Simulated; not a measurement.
# Ga2Ca2F2, a composed functional: a self-consistent calculation at fixed positions

Program: an electronic-structure code (development build), plane waves with its own PAW datasets. The cell is a known structure type with other elements put in, then strained and with its atoms displaced. It was generated, and needn't be a real material.

## Input

Lengths are in Å, energies in eV and positions fractional. Keys for the starting density, mixing and convergence are left out.

```yaml
crystal:
  lattice:
    - [3.735123, 0.029455, 0.029637]
    - [0.029455, 3.652481, 0.050934]
    - [0.062744, 0.107832, 7.711927]
  atoms:
    - { symbol: Ga, position: [0.967424, 0.544137, 0.088079] }
    - { symbol: Ga, position: [0.483161, 0.994474, 0.909039] }
    - { symbol: Ca, position: [0.001065, 0.506171, 0.660852] }
    - { symbol: Ca, position: [0.538389, 0.960184, 0.342254] }
    - { symbol: F, position: [0.051173, 0.514941, 0.355061] }
    - { symbol: F, position: [0.528745, 0.091684, 0.678495] }
kpoints:
  mp_grid: { grid: [5, 5, 3], shift: [0.0, 0.0, 0.5] }
magnetization:
  spin_polarized: false
scf:
  occupations: { method: fermi_dirac }
  lower_state_search: "off"
hamiltonian:
  pseudopotentials: { kind: paw }
  xc: { exchange: { rpbe: 0.45, rpw86: 0.55 }, correlation: pbe }
basis:
  ecutwfc: 420
```

## Result

- Free energy: -12890.6004 eV per cell, -2148.4334 eV per atom (its zero depends on the PAW datasets)
- Energy extrapolated to zero smearing: -12890.5252 eV per cell
- Valence electrons: 60
- k-points at the start of the run: 38
- Spin: not polarised

Electrons near each atom are the smooth valence density's integral over a sphere (radii in Å: Ga 1.40, Ca 1.40, F 0.96). The spheres may overlap, only waves up to 11 Å⁻¹ are summed, and the values aren't ionic charges.

| Atom | Electrons |
|---|---|
| Ga 1 | 11.95 |
| Ga 2 | 12.32 |
| Ca 3 | 8.58 |
| Ca 4 | 8.51 |
| F 5 | 6.73 |
| F 6 | 6.78 |

Long-wave Fourier components of the smooth valence density, as its integral over the cell times exp(-iG·r), in electrons:

| h k l | d, Å | Re | Im |
|---|---|---|---|
| 0 0 1 | 7.709 | 4.10 | 1.00 |
| 0 0 2 | 3.854 | -1.85 | 1.36 |
| 1 0 0 | 3.734 | -0.09 | 1.72 |
| 0 1 0 | 3.651 | -0.78 | 2.34 |
| 1 0 1 | 3.382 | -0.42 | -8.46 |
| 1 0 -1 | 3.340 | -1.46 | 9.88 |
| 0 1 1 | 3.336 | 7.11 | 11.2 |
| 0 1 -1 | 3.265 | -3.81 | -6.02 |
| 1 0 2 | 2.703 | 5.48 | -15.9 |
| 0 1 2 | 2.688 | -3.15 | 18.0 |
| 1 0 -2 | 2.661 | -1.67 | 15.2 |
| 1 1 0 | 2.631 | -34.9 | 5.11 |
| 0 1 -2 | 2.615 | 0.61 | -13.3 |
| 1 -1 0 | 2.591 | -34.3 | -3.05 |

This state isn't known to be the ground state.
